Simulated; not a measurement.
# Ho6RhIn3, a composed functional: a self-consistent calculation at fixed positions

Program: an electronic-structure code (development build), plane waves with its own PAW datasets. The system is an isolated atom, molecule or cluster in a periodic box.

## Input

Lengths are in Å, energies in eV and positions fractional. Keys for the starting density, mixing and convergence are left out.

```yaml
crystal:
  lattice:
    - [14.049305, 0.0, 0.0]
    - [0.0, 14.049305, 0.0]
    - [0.0, 0.0, 14.049305]
  atoms:
    - { symbol: Ho, position: [0.452272066, 0.353472736, 0.368975691] }
    - { symbol: Ho, position: [0.396916901, 0.614597246, 0.368975691] }
    - { symbol: Ho, position: [0.650734888, 0.531973981, 0.368975691] }
    - { symbol: Rh, position: [0.5, 0.5, 0.5] }
    - { symbol: Ho, position: [0.452272066, 0.353472736, 0.631024309] }
    - { symbol: Ho, position: [0.396916901, 0.614597246, 0.631024309] }
    - { symbol: Ho, position: [0.650734888, 0.531973981, 0.631024309] }
    - { symbol: In, position: [0.623177869, 0.353472736, 0.5] }
    - { symbol: In, position: [0.311464, 0.466588443, 0.5] }
    - { symbol: In, position: [0.565281986, 0.679982784, 0.5] }
kpoints:
  mp_grid: { grid: [1, 1, 1], shift: [0.0, 0.0, 0.0] }
magnetization:
  spin_polarized: false
scf:
  occupations: { method: fermi_dirac, width: 0.0101 }
  lower_state_search: "off"
hamiltonian:
  pseudopotentials: { kind: paw }
  xc: { exchange: { b88: 0.48, pbe: 0.52 }, correlation: pbe }
basis:
  ecutwfc: 420
```

## Result

- Free energy: -91217.3624 eV per cell, -9121.7362 eV per atom (its zero depends on the PAW datasets)
- Energy extrapolated to zero smearing: -91217.3028 eV per cell
- Valence electrons: 182
- k-points at the start of the run: 1
- Spin: not polarised

Electrons near each atom are the smooth valence density's integral over a sphere (radii in Å: Ho 1.40, Rh 1.40, In 1.40). The spheres may overlap, only waves up to 11 Å⁻¹ are summed, and the values aren't ionic charges.

| Atom | Electrons |
|---|---|
| Ho 1 | 18.97 |
| Ho 2 | 18.97 |
| Ho 3 | 18.97 |
| Rh 4 | 16.52 |
| Ho 5 | 18.97 |
| Ho 6 | 18.97 |
| Ho 7 | 18.97 |
| In 8 | 11.57 |
| In 9 | 11.57 |
| In 10 | 11.57 |

Long-wave Fourier components of the smooth valence density, as its integral over the cell times exp(-iG·r), in electrons:

| h k l | d, Å | Re | Im |
|---|---|---|---|
| 0 0 1 | 14.049 | -138 | 0.00 |
| 0 1 0 | 14.049 | -138 | 1.22 |
| 1 0 0 | 14.049 | -138 | -1.24 |
| 0 1 1 | 9.934 | 104 | -0.44 |
| 0 1 -1 | 9.934 | 104 | -0.44 |
| 1 0 1 | 9.934 | 104 | 0.18 |
| 1 0 -1 | 9.934 | 104 | 0.18 |
| 1 1 0 | 9.934 | 101 | -0.08 |
| 1 -1 0 | 9.934 | 101 | -4.63 |
| 1 1 1 | 8.111 | -76.5 | -0.43 |
| 1 1 -1 | 8.111 | -76.5 | -0.43 |
| 1 -1 1 | 8.111 | -76.4 | 1.29 |
| 1 -1 -1 | 8.111 | -76.4 | 1.29 |
| 0 0 2 | 7.025 | 43.0 | 0.00 |

This state isn't known to be the ground state.
